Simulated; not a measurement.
# Cl2Tb2Cd2Te6, a composed functional: a self-consistent calculation at fixed positions

Program: an electronic-structure code (development build), plane waves with its own PAW datasets. The cell is a known structure type with other elements put in, then strained and with its atoms displaced. It was generated, and needn't be a real material.

## Input

Lengths are in Å, energies in eV and positions fractional. Keys for the starting density, mixing and convergence are left out.

```yaml
crystal:
  lattice:
    - [4.29411, 0.143193, 0.047702]
    - [1.878098, -8.206904, -0.405147]
    - [-0.125071, -0.598841, -11.268549]
  atoms:
    - { symbol: Cl, position: [0.256861, 0.497392, 0.750848] }
    - { symbol: Cl, position: [0.771223, 0.49157, 0.246313] }
    - { symbol: Tb, position: [0.512199, 0.999772, 0.506685] }
    - { symbol: Tb, position: [0.500961, 0.00567, 0.0024] }
    - { symbol: Cd, position: [0.05191, 0.899129, 0.248702] }
    - { symbol: Cd, position: [0.969056, 0.075187, 0.751967] }
    - { symbol: Te, position: [0.10567, 0.748767, 0.447181] }
    - { symbol: Te, position: [0.870651, 0.255431, 0.959851] }
    - { symbol: Te, position: [0.873493, 0.228439, 0.545367] }
    - { symbol: Te, position: [0.135428, 0.739057, 0.044788] }
    - { symbol: Te, position: [0.450567, 0.123381, 0.246999] }
    - { symbol: Te, position: [0.610775, 0.873477, 0.739868] }
kpoints:
  mp_grid: { grid: [4, 3, 2], shift: [0.5, 0.0, 0.0] }
magnetization:
  spin_polarized: false
scf:
  occupations: { method: fermi_dirac }
hamiltonian:
  pseudopotentials: { kind: paw }
  xc: { exchange: r2scan, correlation: pbesol }
basis:
  ecutwfc: 500
```

## Result

- Free energy: -80684.6888 eV per cell, -6723.7241 eV per atom (its zero depends on the PAW datasets)
- Energy extrapolated to zero smearing: -80684.4883 eV per cell
- Valence electrons: 188
- k-points at the start of the run: 12
- Spin: not polarised

Electrons near each atom are the smooth valence density's integral over a sphere (radii in Å: Cl 1.28, Tb 1.40, Cd 1.40, Te 1.40). The spheres may overlap, only waves up to 11 Å⁻¹ are summed, and the values aren't ionic charges.

| Atom | Electrons |
|---|---|
| Cl 1 | 6.06 |
| Cl 2 | 6.06 |
| Tb 3 | 16.89 |
| Tb 4 | 16.77 |
| Cd 5 | 18.94 |
| Cd 6 | 18.94 |
| Te 7 | 14.17 |
| Te 8 | 14.06 |
| Te 9 | 14.23 |
| Te 10 | 14.05 |
| Te 11 | 14.15 |
| Te 12 | 14.27 |

Long-wave Fourier components of the smooth valence density, as its integral over the cell times exp(-iG·r), in electrons:

| h k l | d, Å | Re | Im |
|---|---|---|---|
| 0 0 1 | 11.221 | 0.25 | -0.65 |
| 0 1 0 | 8.231 | 74.5 | 1.84 |
| 0 1 1 | 6.992 | 11.4 | 0.95 |
| 0 1 -1 | 6.331 | -18.0 | -3.91 |
| 0 0 2 | 5.611 | 3.20 | -3.78 |
| 0 1 2 | 4.877 | -5.53 | -7.20 |
| 0 1 -2 | 4.427 | -4.38 | 0.04 |
| 1 0 0 | 4.215 | 16.2 | 3.98 |
| 0 2 0 | 4.116 | 5.82 | -2.10 |
| 1 1 0 | 4.085 | 13.0 | 8.48 |
| 1 0 -1 | 4.003 | 17.8 | -3.49 |
| 0 2 1 | 4.000 | 4.83 | 5.76 |
| 1 0 1 | 3.890 | -19.1 | -2.20 |
| 1 1 1 | 3.850 | 15.5 | -3.28 |

This state isn't known to be the ground state.
